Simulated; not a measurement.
# S3Sn2Cs2, a composed functional: a self-consistent calculation at fixed positions

Program: an electronic-structure code (development build), plane waves with its own PAW datasets. The cell is a known structure type with other elements put in, at an estimated volume. It was generated, and needn't be a real material.

## Input

Lengths are in Å, energies in eV and positions fractional. Keys for the starting density, mixing and convergence are left out.

```yaml
crystal:
  lattice:
    - [3.318388, 5.747616, 0.0]
    - [-3.318388, 5.747616, 0.0]
    - [0.0, -3.83174, 5.489212]
  atoms:
    - { symbol: S, position: [0.0, 0.0, 0.5] }
    - { symbol: S, position: [0.5, 0.0, 0.5] }
    - { symbol: S, position: [0.0, 0.5, 0.5] }
    - { symbol: Sn, position: [0.2351, 0.2351, 0.7053] }
    - { symbol: Sn, position: [0.7649, 0.7649, 0.2947] }
    - { symbol: Cs, position: [0.0, 0.0, 0.0] }
    - { symbol: Cs, position: [0.5, 0.5, 0.5] }
kpoints:
  mp_grid: { grid: [4, 4, 4], shift: [0.0, 0.0, 0.5] }
magnetization:
  spin_polarized: false
scf:
  occupations: { method: fermi_dirac, width: 0.0994 }
  lower_state_search: "off"
hamiltonian:
  pseudopotentials: { kind: paw }
  xc: { exchange: { slater: 0.89, rpbe: 0.11 }, correlation: lyp }
basis:
  ecutwfc: 420
```

## Result

- Free energy: -25191.7053 eV per cell, -3598.8150 eV per atom (its zero depends on the PAW datasets)
- Energy extrapolated to zero smearing: -25191.7024 eV per cell
- Valence electrons: 64
- k-points at the start of the run: 10
- Spin: not polarised

Electrons near each atom are the smooth valence density's integral over a sphere (radii in Å: S 1.32, Sn 1.40, Cs 1.40). The spheres may overlap, only waves up to 11 Å⁻¹ are summed, and the values aren't ionic charges.

| Atom | Electrons |
|---|---|
| S 1 | 5.71 |
| S 2 | 5.71 |
| S 3 | 5.71 |
| Sn 4 | 12.79 |
| Sn 5 | 12.79 |
| Cs 6 | 6.69 |
| Cs 7 | 6.70 |

Long-wave Fourier components of the smooth valence density, as its integral over the cell times exp(-iG·r), in electrons:

| h k l | d, Å | Re | Im |
|---|---|---|---|
| 0 0 1 | 5.489 | -20.7 | 0.00 |
| 0 1 0 | 5.427 | 6.88 | 0.00 |
| 1 0 0 | 5.427 | 6.88 | 0.00 |
| 1 1 -1 | 5.427 | 6.88 | 0.00 |
| 0 1 -1 | 4.713 | -14.6 | 0.00 |
| 1 0 -1 | 4.713 | -14.6 | 0.00 |
| 1 1 0 | 4.713 | -14.6 | 0.00 |
| 0 1 1 | 3.347 | 20.5 | 0.00 |
| 1 0 1 | 3.347 | 20.5 | 0.00 |
| 1 1 -2 | 3.347 | 20.5 | 0.00 |
| 1 2 -1 | 3.318 | 21.7 | 0.00 |
| 1 -1 0 | 3.318 | 21.7 | 0.00 |
| 2 1 -1 | 3.318 | 21.7 | 0.00 |
| 0 1 -2 | 2.858 | 9.03 | 0.00 |

This state isn't known to be the ground state.
